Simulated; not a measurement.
# Mg2C2O6S, a composed functional: a self-consistent calculation at fixed positions

Program: an electronic-structure code (development build), plane waves with its own PAW datasets. The cell is a crystal's, with a point defect. It was generated, and needn't be a real material.

## Input

Lengths are in Å, energies in eV and positions fractional. Keys for the starting density, mixing and convergence are left out.

```yaml
crystal:
  lattice:
    - [4.995043, 0.048951, 0.028409]
    - [-2.455129, 4.360617, -0.079833]
    - [-2.452721, 1.355405, 5.110096]
  atoms:
    - { symbol: Mg, position: [0.006232, 0.003163, 0.002788] }
    - { symbol: Mg, position: [0.509779, 0.506758, 0.500343] }
    - { symbol: C, position: [0.254334, 0.747349, 0.754143] }
    - { symbol: C, position: [0.739135, 0.249091, 0.245145] }
    - { symbol: O, position: [0.521239, 0.754334, 0.743606] }
    - { symbol: O, position: [0.24896, 0.028982, 0.747975] }
    - { symbol: O, position: [0.976465, 0.476921, 0.74603] }
    - { symbol: O, position: [0.469222, 0.247111, 0.2536] }
    - { symbol: O, position: [0.756458, 0.974527, 0.252123] }
    - { symbol: O, position: [0.021175, 0.525835, 0.247879] }
    - { symbol: S, position: [0.940956, 0.119394, 0.560721] }
kpoints:
  mp_grid: { grid: [4, 4, 4], shift: [0.0, 0.0, 0.5] }
magnetization:
  spin_polarized: false
scf:
  occupations: { method: fermi_dirac }
hamiltonian:
  pseudopotentials: { kind: paw }
  xc:
    exchange: { pbe: { weight: 1.0, kappa: 0.99, mu: 0.2296 } }
    correlation: { pbe: 1.0 }
basis:
  ecutwfc: 420
```

## Result

- Free energy: -8667.4551 eV per cell, -787.9505 eV per atom (its zero depends on the PAW datasets)
- Energy extrapolated to zero smearing: -8667.4107 eV per cell
- Valence electrons: 70
- k-points at the start of the run: 32
- Spin: not polarised

Electrons near each atom are the smooth valence density's integral over a sphere (radii in Å: Mg 1.40, C 1.06, O 0.95, S 1.32). The spheres may overlap, only waves up to 11 Å⁻¹ are summed, and the values aren't ionic charges.

| Atom | Electrons |
|---|---|
| Mg 1 | 9.16 |
| Mg 2 | 9.06 |
| C 3 | 5.00 |
| C 4 | 5.32 |
| O 5 | 5.88 |
| O 6 | 6.00 |
| O 7 | 5.81 |
| O 8 | 5.88 |
| O 9 | 5.87 |
| O 10 | 5.83 |
| S 11 | 6.76 |

Long-wave Fourier components of the smooth valence density, as its integral over the cell times exp(-iG·r), in electrons:

| h k l | d, Å | Re | Im |
|---|---|---|---|
| 0 0 1 | 5.144 | -4.47 | 1.35 |
| 0 1 0 | 4.251 | 2.76 | -2.53 |
| 1 0 0 | 4.205 | 3.66 | 1.44 |
| 1 -1 -1 | 4.117 | 0.39 | -3.53 |
| 1 0 -1 | 3.815 | 1.26 | -3.00 |
| 1 -1 0 | 3.800 | 5.14 | 2.88 |
| 0 1 1 | 3.761 | 1.97 | 2.53 |
| 0 1 -1 | 2.942 | 21.6 | 0.69 |
| 1 0 1 | 2.887 | 21.4 | -1.03 |
| 1 -1 -2 | 2.837 | 22.1 | 2.20 |
| 0 0 2 | 2.572 | -12.6 | -2.03 |
| 1 1 0 | 2.544 | 7.75 | -1.44 |
| 1 -1 1 | 2.539 | -1.94 | -1.76 |
| 1 0 -2 | 2.528 | 0.61 | 2.25 |

This state isn't known to be the ground state.
